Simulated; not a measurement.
# CsMg4Ir3, r2SCANh: a self-consistent calculation at fixed positions

Program: an electronic-structure code (development build), plane waves with its own PAW datasets. The cell is a known structure type with other elements put in, then strained and with its atoms displaced. It was generated, and needn't be a real material.

## Input

Lengths are in Å, energies in eV and positions fractional. Keys for the starting density, mixing and convergence are left out.

```yaml
crystal:
  lattice:
    - [4.149498, -0.032076, 0.103118]
    - [-0.032076, 4.229351, -0.01158]
    - [0.24724, -0.027765, 10.05656]
  atoms:
    - { symbol: Cs, position: [0.929721, 0.023812, 0.508182] }
    - { symbol: Mg, position: [0.030704, 0.553641, 0.167195] }
    - { symbol: Mg, position: [0.558502, 0.003284, 0.154963] }
    - { symbol: Mg, position: [0.98406, 0.488703, 0.816079] }
    - { symbol: Mg, position: [0.585558, 0.984495, 0.817043] }
    - { symbol: Ir, position: [0.522771, 0.463745, 0.291238] }
    - { symbol: Ir, position: [0.476385, 0.549074, 0.682378] }
    - { symbol: Ir, position: [0.033594, 0.969019, 0.021971] }
kpoints:
  mp_grid: { grid: [3, 3, 1], shift: [0, 0, 0] }
magnetization:
  spin_polarized: false
scf:
  occupations: { method: fermi_dirac }
hamiltonian:
  pseudopotentials: { kind: paw }
  xc: r2scanh
basis:
  ecutwfc: 500
```

## Result

The hybrid ran on the mesh above. Its free energy and density were then corrected to a 4×4×2 mesh, by adding the change that an r2SCAN run showed between the two meshes.

- Free energy: -49227.9927 eV per cell, -6153.4991 eV per atom (its zero depends on the PAW datasets)
- Valence electrons: 100
- k-points at the start of the run: 5
- Spin: not polarised

Electrons near each atom are the smooth valence density's integral over a sphere (radii in Å: Cs 1.40, Mg 1.40, Ir 1.40). The spheres may overlap, only waves up to 11 Å⁻¹ are summed, and the values aren't ionic charges.

| Atom | Electrons |
|---|---|
| Cs 1 | 6.70 |
| Mg 2 | 9.64 |
| Mg 3 | 9.61 |
| Mg 4 | 9.27 |
| Mg 5 | 9.28 |
| Ir 6 | 16.08 |
| Ir 7 | 16.12 |
| Ir 8 | 16.15 |

Long-wave Fourier components of the smooth valence density, as its integral over the cell times exp(-iG·r), in electrons:

| h k l | d, Å | Re | Im |
|---|---|---|---|
| 0 0 1 | 10.047 | 15.2 | -1.49 |
| 0 0 2 | 5.024 | -21.3 | -10.8 |
| 0 1 0 | 4.229 | -7.07 | 5.63 |
| 1 0 0 | 4.145 | -7.08 | 5.69 |
| 0 1 -1 | 3.905 | 20.1 | 4.28 |
| 1 0 1 | 3.901 | 15.8 | -1.82 |
| 0 1 1 | 3.891 | 12.3 | 2.89 |
| 1 0 -1 | 3.767 | 16.3 | -0.78 |
| 0 0 3 | 3.349 | -3.93 | -5.59 |
| 1 0 2 | 3.278 | 23.9 | -3.85 |
| 0 1 -2 | 3.243 | 24.7 | 1.68 |
| 0 1 2 | 3.227 | 36.4 | -1.38 |
| 1 0 -2 | 3.123 | 31.2 | -4.56 |
| 1 -1 0 | 2.983 | 3.60 | 3.80 |

This state isn't known to be the ground state.
